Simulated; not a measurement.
# Ag2Se4Al2, r2SCAN: a self-consistent calculation at fixed positions

Program: an electronic-structure code (development build), plane waves with its own PAW datasets. The cell matches entry 1509160 of the Crystallography Open Database, at 0.974 times its volume per atom.

## Input

Lengths are in Å, energies in eV and positions fractional. Keys for the starting density, mixing and convergence are left out.

```yaml
crystal:
  lattice:
    - [0.0, 5.902942, 0.0]
    - [5.902942, 0.0, 0.0]
    - [2.951471, 2.951471, -5.327117]
  atoms:
    - { symbol: Ag, position: [0.0, 0.0, 0.0] }
    - { symbol: Ag, position: [0.75, 0.25, 0.5] }
    - { symbol: Se, position: [0.375, 0.395, 0.75] }
    - { symbol: Se, position: [0.605, 0.125, 0.25] }
    - { symbol: Se, position: [0.875, 0.855, 0.75] }
    - { symbol: Se, position: [0.145, 0.625, 0.25] }
    - { symbol: Al, position: [0.5, 0.5, 0.0] }
    - { symbol: Al, position: [0.25, 0.75, 0.5] }
kpoints:
  mp_grid: { grid: [4, 4, 4], shift: [0.0, 0.0, 0.0] }
magnetization:
  spin_polarized: false
scf:
  occupations: { method: fermi_dirac, width: 0.032 }
  lower_state_search: "off"
hamiltonian:
  pseudopotentials: { kind: paw }
  xc: r2scan
basis:
  ecutwfc: 500
```

## Result

- Free energy: -38206.8467 eV per cell, -4775.8558 eV per atom (its zero depends on the PAW datasets)
- Energy extrapolated to zero smearing: -38206.8467 eV per cell
- Valence electrons: 108
- k-points at the start of the run: 13
- Spin: not polarised

Electrons near each atom are the smooth valence density's integral over a sphere (radii in Å: Ag 1.40, Se 1.40, Al 1.40). The spheres may overlap, only waves up to 11 Å⁻¹ are summed, and the values aren't ionic charges.

| Atom | Electrons |
|---|---|
| Ag 1 | 18.21 |
| Ag 2 | 18.21 |
| Se 3 | 15.26 |
| Se 4 | 15.26 |
| Se 5 | 15.26 |
| Se 6 | 15.26 |
| Al 7 | 2.21 |
| Al 8 | 2.21 |

Long-wave Fourier components of the smooth valence density, as its integral over the cell times exp(-iG·r), in electrons:

| h k l | d, Å | Re | Im |
|---|---|---|---|
| 0 1 0 | 5.163 | 12.3 | -12.3 |
| 0 1 1 | 5.163 | 12.3 | 12.3 |
| 1 0 0 | 5.163 | 12.3 | 12.3 |
| 1 0 1 | 5.163 | 12.3 | -12.3 |
| 1 1 0 | 3.286 | 28.1 | 45.8 |
| 1 1 2 | 3.286 | 28.1 | -45.8 |
| 1 -1 1 | 3.286 | 28.1 | 45.8 |
| 1 -1 -1 | 3.286 | 28.1 | -45.8 |
| 0 1 2 | 3.043 | 14.4 | -14.4 |
| 0 1 -1 | 3.043 | 14.4 | 14.4 |
| 1 0 2 | 3.043 | 14.4 | 14.4 |
| 1 0 -1 | 3.043 | 14.4 | -14.4 |
| 0 2 1 | 2.951 | -16.7 | 0.00 |
| 2 0 1 | 2.951 | -16.7 | 0.00 |

This state isn't known to be the ground state.
